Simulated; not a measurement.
# Rh2BaB2Cd2Si2, a composed functional: a self-consistent calculation at fixed positions

Program: an electronic-structure code (development build), plane waves with its own PAW datasets. The cell is a stack of two films. It was generated, and needn't be a real material.

## Input

Lengths are in Å, energies in eV and positions fractional. Keys for the starting density, mixing and convergence are left out.

```yaml
crystal:
  lattice:
    - [3.541253, 0.028273, -0.006743]
    - [-0.028273, -3.740843, -0.063998]
    - [-0.023339, 0.221507, 12.529688]
  atoms:
    - { symbol: Rh, position: [0.991928, 0.242311, 0.344886] }
    - { symbol: Rh, position: [0.509374, 0.752787, 0.34903] }
    - { symbol: Ba, position: [0.509119, 0.228389, 0.093715] }
    - { symbol: B, position: [0.010684, 0.738539, 0.268523] }
    - { symbol: B, position: [0.487485, 0.238427, 0.406601] }
    - { symbol: Cd, position: [0.889008, 0.482845, 0.689033] }
    - { symbol: Cd, position: [0.8828, 0.46894, 0.916493] }
    - { symbol: Si, position: [0.405522, 0.982357, 0.554956] }
    - { symbol: Si, position: [0.392411, 0.977262, 0.794334] }
kpoints:
  mp_grid: { grid: [5, 5, 2], shift: [0.5, 0.5, 0.0] }
magnetization:
  spin_polarized: false
scf:
  occupations: { method: fermi_dirac }
  lower_state_search: "off"
hamiltonian:
  pseudopotentials: { kind: paw }
  xc: { exchange: r2scan, correlation: pbe }
basis:
  ecutwfc: 500
```

## Result

- Free energy: -36917.3698 eV per cell, -4101.9300 eV per atom (its zero depends on the PAW datasets)
- Energy extrapolated to zero smearing: -36917.2925 eV per cell
- Valence electrons: 98
- k-points at the start of the run: 26
- Spin: not polarised

Electrons near each atom are the smooth valence density's integral over a sphere (radii in Å: Rh 1.40, Ba 1.40, B 1.15, Cd 1.40, Si 1.40). The spheres may overlap, only waves up to 11 Å⁻¹ are summed, and the values aren't ionic charges.

| Atom | Electrons |
|---|---|
| Rh 1 | 17.16 |
| Rh 2 | 17.15 |
| Ba 3 | 7.47 |
| B 4 | 3.14 |
| B 5 | 3.73 |
| Cd 6 | 18.71 |
| Cd 7 | 18.85 |
| Si 8 | 3.00 |
| Si 9 | 3.02 |

Long-wave Fourier components of the smooth valence density, as its integral over the cell times exp(-iG·r), in electrons:

| h k l | d, Å | Re | Im |
|---|---|---|---|
| 0 0 1 | 12.524 | -6.83 | -4.04 |
| 0 0 2 | 6.262 | -13.3 | 27.3 |
| 0 0 3 | 4.175 | 37.6 | -2.14 |
| 0 1 0 | 3.739 | -25.3 | -8.86 |
| 0 1 -1 | 3.617 | -9.01 | 15.3 |
| 0 1 1 | 3.549 | -7.34 | -24.6 |
| 1 0 0 | 3.541 | 15.6 | 19.0 |
| 1 0 -1 | 3.411 | 15.4 | -10.6 |
| 1 0 1 | 3.404 | -7.45 | 20.7 |
| 0 1 -2 | 3.260 | 4.40 | -1.25 |
| 0 1 2 | 3.162 | 1.84 | -5.25 |
| 0 0 4 | 3.131 | -24.7 | 7.19 |
| 1 0 -2 | 3.088 | -3.52 | -5.55 |
| 1 0 2 | 3.077 | -8.93 | 1.76 |

This state isn't known to be the ground state.
